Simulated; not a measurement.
# In2Sb4S8Cl2, r2SCAN: a self-consistent calculation at fixed positions

Program: an electronic-structure code (development build), plane waves with its own PAW datasets. The cell is disordered. It was generated, and needn't be a real material.

## Input

Lengths are in Å, energies in eV and positions fractional. Keys for the starting density, mixing and convergence are left out.

```yaml
crystal:
  lattice:
    - [7.604269, 0.551041, -0.579538]
    - [0.538778, 6.799168, 0.25909]
    - [0.903447, -1.910529, 7.891883]
  atoms:
    - { symbol: In, position: [0.643056, 0.63915, 0.141743] }
    - { symbol: In, position: [0.422897, 0.713004, 0.814561] }
    - { symbol: Sb, position: [0.012066, 0.610516, 0.333075] }
    - { symbol: Sb, position: [0.278551, 0.39901, 0.019077] }
    - { symbol: Sb, position: [0.072841, 0.90229, 0.064908] }
    - { symbol: Sb, position: [0.056029, 0.534252, 0.713551] }
    - { symbol: S, position: [0.553409, 0.051836, 0.041189] }
    - { symbol: S, position: [0.81115, 0.931631, 0.790124] }
    - { symbol: S, position: [0.564575, 0.140472, 0.374291] }
    - { symbol: S, position: [0.581084, 0.813709, 0.511877] }
    - { symbol: S, position: [0.209705, 0.987918, 0.609869] }
    - { symbol: S, position: [0.530228, 0.209849, 0.720914] }
    - { symbol: S, position: [0.368251, 0.512058, 0.46427] }
    - { symbol: S, position: [0.913001, 0.289317, 0.955772] }
    - { symbol: Cl, position: [0.92382, 0.057317, 0.416131] }
    - { symbol: Cl, position: [0.747186, 0.436257, 0.514373] }
kpoints:
  mp_grid: { grid: [3, 3, 3], shift: [0.5, 0.0, 0.5] }
magnetization:
  spin_polarized: false
scf:
  occupations: { method: gaussian, width: 0.1904 }
  lower_state_search: "off"
hamiltonian:
  pseudopotentials: { kind: paw }
  xc: r2scan
basis:
  ecutwfc: 500
```

## Result

- Free energy: -46624.2783 eV per cell, -2914.0174 eV per atom (its zero depends on the PAW datasets)
- Energy extrapolated to zero smearing: -46624.1648 eV per cell
- Valence electrons: 148
- k-points at the start of the run: 14
- Spin: not polarised

Electrons near each atom are the smooth valence density's integral over a sphere (radii in Å: In 1.40, Sb 1.40, S 1.32, Cl 1.28). The spheres may overlap, only waves up to 11 Å⁻¹ are summed, and the values aren't ionic charges.

| Atom | Electrons |
|---|---|
| In 1 | 11.21 |
| In 2 | 11.23 |
| Sb 3 | 12.78 |
| Sb 4 | 12.80 |
| Sb 5 | 12.78 |
| Sb 6 | 12.74 |
| S 7 | 5.01 |
| S 8 | 4.93 |
| S 9 | 4.89 |
| S 10 | 4.94 |
| S 11 | 4.90 |
| S 12 | 4.95 |
| S 13 | 5.00 |
| S 14 | 5.00 |
| Cl 15 | 6.10 |
| Cl 16 | 6.16 |

Long-wave Fourier components of the smooth valence density, as its integral over the cell times exp(-iG·r), in electrons:

| h k l | d, Å | Re | Im |
|---|---|---|---|
| 0 0 1 | 8.015 | 8.65 | 2.87 |
| 1 0 0 | 7.554 | 8.37 | -6.07 |
| 0 1 0 | 6.624 | -17.7 | 18.2 |
| 0 1 -1 | 5.671 | 0.53 | 1.57 |
| 1 0 1 | 5.637 | 6.71 | -18.3 |
| 1 1 0 | 5.410 | -2.43 | 13.1 |
| 1 0 -1 | 5.368 | -12.3 | -6.16 |
| 1 1 -1 | 4.763 | 1.76 | 0.15 |
| 0 1 1 | 4.683 | 5.55 | 0.48 |
| 1 -1 0 | 4.639 | -3.79 | 4.51 |
| 1 -1 1 | 4.337 | 2.77 | -5.72 |
| 1 1 1 | 4.250 | 7.12 | 1.07 |
| 0 0 2 | 4.008 | 8.95 | -3.22 |
| 2 0 0 | 3.777 | 21.6 | -12.0 |

This state isn't known to be the ground state.
